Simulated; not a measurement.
# B2Ir3Er, PBE +U: a self-consistent calculation at fixed positions

Program: an electronic-structure code (development build), plane waves with its own PAW datasets. The cell matches entry 1510668 of the Crystallography Open Database, at 1.033 times its volume per atom.

## Input

Lengths are in Å, energies in eV and positions fractional. Keys for the starting density, mixing and convergence are left out.

```yaml
crystal:
  lattice:
    - [2.73373333, 4.74018948, 0.0]
    - [2.73373333, -4.74018948, 0.0]
    - [0.06564195, 0.0, -3.1338318]
  atoms:
    - { symbol: B, position: [0.333, 0.667, 0.0], spin: 0.0 }
    - { symbol: B, position: [0.667, 0.333, 0.0], spin: 0.0 }
    - { symbol: Ir, position: [0.5, 0.0, 0.5], spin: 1.0 }
    - { symbol: Ir, position: [0.0, 0.5, 0.5], spin: -1.0 }
    - { symbol: Ir, position: [0.5, 0.5, 0.5], spin: 1.0 }
    - { symbol: Er, position: [0.0, 0.0, 0.0], spin: -3.0 }
kpoints:
  mp_grid: { grid: [4, 4, 6], shift: [0.5, 0.5, 0.0] }
magnetization:
  spin_polarized: true
scf:
  occupations: { method: fermi_dirac }
hamiltonian:
  pseudopotentials: { kind: paw }
  xc: pbe
  hubbard:
    projectors: all-electron-ortho-atomic
    sites:
      - { species: Er, l: f, u_eff: 5.5 }
      - { species: Ir, l: d, u_eff: 1.53 }
basis:
  ecutwfc: 420
```

## Result

- Free energy: -48204.4810 eV per cell, -8034.0802 eV per atom (its zero depends on the PAW datasets)
- Energy extrapolated to zero smearing: -48204.4412 eV per cell
- Valence electrons: 79
- k-points at the start of the run: 48
- Spin: collinear
- Total spin moment of the cell: about -3.0 μB

Electrons near each atom are the smooth valence density's integral over a sphere (radii in Å: B 1.15, Ir 1.40, Er 1.40). The spheres may overlap, only waves up to 11 Å⁻¹ are summed, and the values aren't ionic charges. The spin moments are the program's own, from other spheres that don't overlap.

| Atom | Electrons | Spin moment, μB |
|---|---|---|
| B 1 | 3.12 | 0.00 |
| B 2 | 3.12 | 0.00 |
| Ir 3 | 16.34 | 0.01 |
| Ir 4 | 16.34 | 0.01 |
| Ir 5 | 16.33 | 0.00 |
| Er 6 | 19.83 | -3.00 |

Long-wave Fourier components of the smooth valence density, as its integral over the cell times exp(-iG·r), in electrons:

| h k l | d, Å | Re | Im |
|---|---|---|---|
| 1 -1 0 | 4.740 | 2.27 | 0.00 |
| 0 1 0 | 4.736 | 2.30 | 0.00 |
| 1 0 0 | 4.736 | 2.30 | 0.00 |
| 0 0 1 | 3.134 | -13.5 | 0.00 |
| 1 -2 0 | 2.736 | 6.46 | 0.00 |
| 2 -1 0 | 2.736 | 6.46 | 0.00 |
| 1 1 0 | 2.733 | 6.47 | 0.00 |
| 0 1 1 | 2.635 | 20.6 | 0.00 |
| 1 0 1 | 2.635 | 20.6 | 0.00 |
| 1 -1 1 | 2.614 | 20.5 | 0.00 |
| 1 -1 -1 | 2.614 | 20.5 | 0.00 |
| 0 1 -1 | 2.592 | 20.3 | 0.00 |
| 1 0 -1 | 2.592 | 20.3 | 0.00 |
| 2 -2 0 | 2.370 | 33.6 | 0.00 |

This state isn't known to be the ground state. An open f shell has many self-consistent states, and a run often ends in a higher one.
